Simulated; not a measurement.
# SiCH6, PBE: a self-consistent calculation at fixed positions

Program: an electronic-structure code (development build), plane waves with its own PAW datasets. The system is an isolated atom, molecule or cluster in a periodic box.

## Input

Lengths are in Å, energies in eV and positions fractional. Keys for the starting density, mixing and convergence are left out.

```yaml
crystal:
  lattice:
    - [13.537006, 0.0, 0.0]
    - [0.0, 13.116239, 0.0]
    - [0.0, 0.0, 13.486316]
  atoms:
    - { symbol: Si, position: [0.461946785, 0.49232231, 0.523861651] }
    - { symbol: C, position: [0.564165726, 0.54355912, 0.448812725] }
    - { symbol: H, position: [0.484398128, 0.509284873, 0.627005458] }
    - { symbol: H, position: [0.46086426, 0.383518624, 0.507192315] }
    - { symbol: H, position: [0.371597833, 0.530413445, 0.494155527] }
    - { symbol: H, position: [0.628402167, 0.492375915, 0.455050834] }
    - { symbol: H, position: [0.54553583, 0.547716671, 0.372994542] }
    - { symbol: H, position: [0.59034133, 0.616481376, 0.473231099] }
kpoints:
  mp_grid: { grid: [1, 1, 1], shift: [0.0, 0.0, 0.0] }
magnetization:
  spin_polarized: false
scf:
  occupations: { method: fermi_dirac }
  lower_state_search: "off"
hamiltonian:
  pseudopotentials: { kind: paw }
  xc: pbe
basis:
  ecutwfc: 420
```

## Result

- Free energy: -982.6150 eV per cell, -122.8269 eV per atom (its zero depends on the PAW datasets)
- Energy extrapolated to zero smearing: -982.6150 eV per cell
- Valence electrons: 14
- k-points at the start of the run: 1
- Spin: not polarised

Electrons near each atom are the smooth valence density's integral over a sphere (radii in Å: Si 1.40, C 1.06, H 0.66). The spheres may overlap, only waves up to 11 Å⁻¹ are summed, and the values aren't ionic charges.

| Atom | Electrons |
|---|---|
| Si 1 | 4.40 |
| C 2 | 4.59 |
| H 3 | 0.75 |
| H 4 | 0.75 |
| H 5 | 0.79 |
| H 6 | 0.85 |
| H 7 | 0.91 |
| H 8 | 0.89 |

Long-wave Fourier components of the smooth valence density, as its integral over the cell times exp(-iG·r), in electrons:

| h k l | d, Å | Re | Im |
|---|---|---|---|
| 1 0 0 | 13.537 | -12.3 | 1.07 |
| 0 0 1 | 13.486 | -12.6 | -1.07 |
| 0 1 0 | 13.116 | -12.8 | 1.32 |
| 1 0 1 | 9.554 | 12.2 | -0.08 |
| 1 0 -1 | 9.554 | 9.92 | -1.76 |
| 1 1 0 | 9.420 | 10.3 | -2.04 |
| 1 -1 0 | 9.420 | 12.1 | 0.12 |
| 0 1 1 | 9.403 | 12.2 | -0.18 |
| 0 1 -1 | 9.403 | 10.9 | -2.10 |
| 1 1 1 | 7.723 | -10.9 | 1.21 |
| 1 1 -1 | 7.723 | -7.64 | 2.26 |
| 1 -1 1 | 7.723 | -11.3 | -1.05 |
| 1 -1 -1 | 7.723 | -10.4 | 0.87 |
| 2 0 0 | 6.769 | 8.09 | -1.85 |

This state isn't known to be the ground state.
